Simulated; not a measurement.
# Fe2Se2, a composed functional: a self-consistent calculation at fixed positions

Program: an electronic-structure code (development build), plane waves with its own PAW datasets. The cell is a known structure type with other elements put in, at an estimated volume. It was generated, and needn't be a real material.

## Input

Lengths are in Å, energies in eV and positions fractional. Keys for the starting density, mixing and convergence are left out.

```yaml
crystal:
  lattice:
    - [1.729761, 2.99603, 0.0]
    - [-1.729761, 2.99603, 0.0]
    - [0.0, 0.0, 6.046144]
  atoms:
    - { symbol: Fe, position: [0.0, 0.0, 0.0], spin: 4.0 }
    - { symbol: Fe, position: [0.0, 0.0, 0.5], spin: -4.0 }
    - { symbol: Se, position: [0.33333, 0.33334, 0.25] }
    - { symbol: Se, position: [0.66666, 0.66667, 0.75] }
kpoints:
  mp_grid: { grid: [6, 6, 3], shift: [0, 0, 0] }
magnetization:
  spin_polarized: true
scf:
  occupations: { method: fermi_dirac }
hamiltonian:
  pseudopotentials: { kind: paw }
  xc:
    exchange: pbe
    correlation: pbe
    exx: { coeff: 0.259, omega: 0.233 }
basis:
  ecutwfc: 420
```

## Result

- Free energy: -19900.9528 eV per cell, -4975.2382 eV per atom (its zero depends on the PAW datasets)
- Energy extrapolated to zero smearing: -19900.9508 eV per cell
- Valence electrons: 64
- k-points at the start of the run: 17
- Spin: collinear
- Total spin moment of the cell: about 0.0 μB

Electrons near each atom are the smooth valence density's integral over a sphere (radii in Å: Fe 1.40, Se 1.40). The spheres may overlap, only waves up to 11 Å⁻¹ are summed, and the values aren't ionic charges. The spin moments are the program's own, from other spheres that don't overlap.

| Atom | Electrons | Spin moment, μB |
|---|---|---|
| Fe 1 | 15.51 | 3.33 |
| Fe 2 | 15.51 | -3.33 |
| Se 3 | 15.41 | 0.00 |
| Se 4 | 15.41 | 0.00 |

Long-wave Fourier components of the smooth valence density, as its integral over the cell times exp(-iG·r), in electrons:

| h k l | d, Å | Re | Im |
|---|---|---|---|
| 0 0 2 | 3.023 | 0.88 | 0.00 |
| 0 1 0 | 2.996 | 11.7 | 0.00 |
| 1 0 0 | 2.996 | 11.7 | 0.00 |
| 1 1 0 | 2.996 | 11.8 | 0.00 |
| 0 1 1 | 2.684 | -17.6 | 0.00 |
| 0 1 -1 | 2.684 | 17.6 | 0.00 |
| 1 0 1 | 2.684 | -17.6 | 0.00 |
| 1 0 -1 | 2.684 | 17.6 | 0.00 |
| 1 1 1 | 2.684 | 17.4 | 0.00 |
| 1 1 -1 | 2.684 | -17.4 | 0.00 |
| 0 1 2 | 2.128 | 26.1 | 0.00 |
| 0 1 -2 | 2.128 | 26.1 | 0.00 |
| 1 0 2 | 2.128 | 26.1 | 0.00 |
| 1 0 -2 | 2.128 | 26.1 | 0.00 |

This state isn't known to be the ground state.
